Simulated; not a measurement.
# Sr4Se8Si2, PBE: a self-consistent calculation at fixed positions

Program: an electronic-structure code (development build), plane waves with its own PAW datasets. The cell is a known structure type with other elements put in, at an estimated volume. It was generated, and needn't be a real material.

## Input

Lengths are in Å, energies in eV and positions fractional. Keys for the starting density, mixing and convergence are left out.

```yaml
crystal:
  lattice:
    - [6.795703, 0.0, 0.0]
    - [0.0, 6.87735, 0.0]
    - [-2.710575, 0.0, 8.130756]
  atoms:
    - { symbol: Sr, position: [0.78518, 0.25, 0.45238] }
    - { symbol: Sr, position: [0.21482, 0.75, 0.54762] }
    - { symbol: Se, position: [0.0053, 0.0, 0.2361] }
    - { symbol: Se, position: [0.9947, 0.5, 0.7639] }
    - { symbol: Se, position: [0.9947, 0.0, 0.7639] }
    - { symbol: Se, position: [0.0053, 0.5, 0.2361] }
    - { symbol: Se, position: [0.4166, 0.25, 0.1353] }
    - { symbol: Se, position: [0.5834, 0.75, 0.8647] }
    - { symbol: Sr, position: [0.72205, 0.25, 0.92783] }
    - { symbol: Sr, position: [0.27795, 0.75, 0.07217] }
    - { symbol: Se, position: [0.3853, 0.25, 0.5625] }
    - { symbol: Se, position: [0.6147, 0.75, 0.4375] }
    - { symbol: Si, position: [0.2187, 0.25, 0.2964] }
    - { symbol: Si, position: [0.7813, 0.75, 0.7036] }
kpoints:
  mp_grid: { grid: [3, 3, 3], shift: [0.0, 0.0, 0.5] }
magnetization:
  spin_polarized: false
scf:
  occupations: { method: fermi_dirac }
  lower_state_search: "off"
hamiltonian:
  pseudopotentials: { kind: paw }
  xc: pbe
basis:
  ecutwfc: 420
```

## Result

- Free energy: -59220.1069 eV per cell, -4230.0076 eV per atom (its zero depends on the PAW datasets)
- Energy extrapolated to zero smearing: -59220.1069 eV per cell
- Valence electrons: 176
- k-points at the start of the run: 10
- Spin: not polarised

Electrons near each atom are the smooth valence density's integral over a sphere (radii in Å: Sr 1.40, Se 1.40, Si 1.40). The spheres may overlap, only waves up to 11 Å⁻¹ are summed, and the values aren't ionic charges.

| Atom | Electrons |
|---|---|
| Sr 1 | 8.04 |
| Sr 2 | 8.04 |
| Se 3 | 15.22 |
| Se 4 | 15.22 |
| Se 5 | 15.22 |
| Se 6 | 15.22 |
| Se 7 | 15.20 |
| Se 8 | 15.20 |
| Sr 9 | 7.98 |
| Sr 10 | 7.98 |
| Se 11 | 15.18 |
| Se 12 | 15.18 |
| Si 13 | 4.07 |
| Si 14 | 4.07 |

Long-wave Fourier components of the smooth valence density, as the integral over the cell of the density times exp(-iG·r), in electrons:

| h k l | d, Å | Re | Im |
|---|---|---|---|
| 0 0 1 | 8.131 | -5.70 | 0.00 |
| 1 0 0 | 6.447 | 13.1 | 0.00 |
| 1 0 -1 | 6.072 | 15.7 | 0.00 |
| 0 1 1 | 5.251 | -13.2 | 0.00 |
| 0 1 -1 | 5.251 | 13.2 | 0.00 |
| 1 1 0 | 4.704 | -9.08 | 0.00 |
| 1 -1 0 | 4.704 | 9.08 | 0.00 |
| 1 1 -1 | 4.552 | 0.92 | 0.00 |
| 1 -1 -1 | 4.552 | -0.92 | 0.00 |
| 1 0 1 | 4.417 | -7.84 | 0.00 |
| 1 0 -2 | 4.068 | -21.7 | 0.00 |
| 0 0 2 | 4.065 | -21.1 | 0.00 |
| 1 1 1 | 3.717 | 14.0 | 0.00 |
| 1 -1 1 | 3.717 | -14.0 | 0.00 |

This state isn't known to be the ground state.
